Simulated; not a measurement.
# F6YCs2Na, r2SCAN: a self-consistent calculation at fixed positions

Program: an electronic-structure code (development build), plane waves with its own PAW datasets. The cell is a slab in vacuum. It was generated, and needn't be a real material.

## Input

Lengths are in Å, energies in eV and positions fractional. Keys for the starting density, mixing and convergence are left out.

```yaml
crystal:
  lattice:
    - [6.3026, 0.0, 0.0]
    - [3.158305, 5.467392, 0.0]
    - [0.0, 0.0, 20.89672944]
  atoms:
    - { symbol: F, position: [0.86777, 0.379869, 0.46992321] }
    - { symbol: F, position: [0.377955, 0.878129, 0.46880538] }
    - { symbol: F, position: [0.537229, 0.050718, 0.59180171] }
    - { symbol: F, position: [0.039351, 0.537171, 0.59261323] }
    - { symbol: F, position: [0.540041, 0.545037, 0.59265619] }
    - { symbol: F, position: [0.871038, 0.876563, 0.46935037] }
    - { symbol: "Y", position: [0.040721, 0.031268, 0.40676222] }
    - { symbol: Cs, position: [0.378433, 0.375561, 0.46980466] }
    - { symbol: Cs, position: [0.047431, 0.028493, 0.59323778] }
    - { symbol: Na, position: [0.714768, 0.703873, 0.53219948] }
kpoints:
  mp_grid: { grid: [4, 4, 1], shift: [0.5, 0.0, 0.0] }
magnetization:
  spin_polarized: false
scf:
  occupations: { method: gaussian, width: 0.2454 }
  lower_state_search: "off"
hamiltonian:
  pseudopotentials: { kind: paw }
  xc: r2scan
efield:
  axis: 3
  dipole_correction: true
basis:
  ecutwfc: 500
```

## Result

- Free energy: -21585.4560 eV per cell, -2158.5456 eV per atom (its zero depends on the PAW datasets)
- Energy extrapolated to zero smearing: -21585.3208 eV per cell
- Valence electrons: 80
- k-points at the start of the run: 8
- Spin: not polarised

Electrons near each atom are the smooth valence density's integral over a sphere (radii in Å: F 0.96, Y 1.40, Cs 1.40, Na 1.40). The spheres may overlap, only waves up to 11 Å⁻¹ are summed, and the values aren't ionic charges.

| Atom | Electrons |
|---|---|
| F 1 | 6.68 |
| F 2 | 6.68 |
| F 3 | 6.58 |
| F 4 | 6.59 |
| F 5 | 6.58 |
| F 6 | 6.69 |
| Y 7 | 8.64 |
| Cs 8 | 6.67 |
| Cs 9 | 6.68 |
| Na 10 | 8.56 |

Long-wave Fourier components of the smooth valence density, as its integral over the cell times exp(-iG·r), in electrons:

| h k l | d, Å | Re | Im |
|---|---|---|---|
| 0 0 1 | 20.897 | -71.6 | 6.81 |
| 0 0 2 | 10.448 | 50.0 | -10.4 |
| 0 0 3 | 6.966 | -23.5 | 8.47 |
| 0 1 0 | 5.467 | 5.32 | 6.65 |
| 1 1 0 | 5.463 | -0.27 | -7.50 |
| 1 0 0 | 5.457 | 5.17 | 6.38 |
| 0 1 1 | 5.289 | -6.43 | -12.0 |
| 0 1 -1 | 5.289 | -1.72 | -1.47 |
| 1 1 1 | 5.286 | -0.14 | 1.33 |
| 1 1 -1 | 5.286 | 2.90 | 12.5 |
| 1 0 1 | 5.280 | -6.30 | -11.6 |
| 1 0 -1 | 5.280 | -1.58 | -1.70 |
| 0 0 4 | 5.224 | 0.81 | -1.01 |
| 0 1 2 | 4.844 | 5.28 | 15.7 |

This state isn't known to be the ground state.
